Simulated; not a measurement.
# Pd3S8P2, PBE: a self-consistent calculation at fixed positions

Program: an electronic-structure code (development build), plane waves with its own PAW datasets. The cell is strained, with displaced atoms. It was generated, and needn't be a real material.

## Input

Lengths are in Å, energies in eV and positions fractional. Keys for the starting density, mixing and convergence are left out.

```yaml
crystal:
  lattice:
    - [6.534163, 0.254524, 0.06587]
    - [-3.046658, 5.971059, -0.044675]
    - [0.069754, -0.014355, 7.330523]
  atoms:
    - { symbol: Pd, position: [0.483981, 0.00237, 0.008446] }
    - { symbol: Pd, position: [0.000234, 0.494291, 0.000868] }
    - { symbol: Pd, position: [0.50094, 0.490792, 0.997547] }
    - { symbol: S, position: [0.170923, 0.823976, 0.159984] }
    - { symbol: S, position: [0.152412, 0.352665, 0.172868] }
    - { symbol: S, position: [0.649654, 0.839322, 0.186863] }
    - { symbol: S, position: [0.821618, 0.165302, 0.830805] }
    - { symbol: S, position: [0.343776, 0.170332, 0.815688] }
    - { symbol: S, position: [0.823714, 0.636814, 0.811179] }
    - { symbol: P, position: [0.350268, 0.667425, 0.302559] }
    - { symbol: P, position: [0.695509, 0.344117, 0.696321] }
    - { symbol: S, position: [0.323373, 0.660654, 0.592191] }
    - { symbol: S, position: [0.662913, 0.333042, 0.413517] }
kpoints:
  mp_grid: { grid: [3, 3, 3], shift: [0.0, 0.5, 0.5] }
magnetization:
  spin_polarized: false
scf:
  occupations: { method: fermi_dirac }
  lower_state_search: "off"
hamiltonian:
  pseudopotentials: { kind: paw }
  xc: pbe
basis:
  ecutwfc: 420
```

## Result

- Free energy: -29648.1168 eV per cell, -2280.6244 eV per atom (its zero depends on the PAW datasets)
- Energy extrapolated to zero smearing: -29648.1144 eV per cell
- Valence electrons: 112
- k-points at the start of the run: 14
- Spin: not polarised

Electrons near each atom are the smooth valence density's integral over a sphere (radii in Å: Pd 1.40, S 1.32, P 1.39). The spheres may overlap, only waves up to 11 Å⁻¹ are summed, and the values aren't ionic charges.

| Atom | Electrons |
|---|---|
| Pd 1 | 17.75 |
| Pd 2 | 17.81 |
| Pd 3 | 17.41 |
| S 4 | 5.60 |
| S 5 | 5.64 |
| S 6 | 5.60 |
| S 7 | 5.60 |
| S 8 | 5.43 |
| S 9 | 5.70 |
| P 10 | 5.31 |
| P 11 | 5.56 |
| S 12 | 5.22 |
| S 13 | 5.27 |

Long-wave Fourier components of the smooth valence density, as its integral over the cell times exp(-iG·r), in electrons:

| h k l | d, Å | Re | Im |
|---|---|---|---|
| 0 0 1 | 7.329 | 51.6 | -0.21 |
| 0 1 0 | 6.085 | -21.6 | -1.90 |
| 1 0 0 | 5.936 | -20.3 | -0.92 |
| 1 -1 0 | 5.575 | -22.1 | -1.58 |
| 0 1 -1 | 4.693 | -16.7 | -0.21 |
| 0 1 1 | 4.670 | -0.44 | -3.23 |
| 1 0 1 | 4.648 | -16.2 | -1.03 |
| 1 0 -1 | 4.578 | -0.79 | -2.84 |
| 1 -1 1 | 4.479 | -1.06 | -0.64 |
| 1 -1 -1 | 4.397 | -18.5 | -2.84 |
| 0 0 2 | 3.665 | 27.0 | -1.83 |
| 1 1 0 | 3.567 | -8.53 | -1.60 |
| 1 -2 0 | 3.334 | -7.98 | -0.58 |
| 2 -1 0 | 3.260 | -8.74 | 3.55 |

This state isn't known to be the ground state.
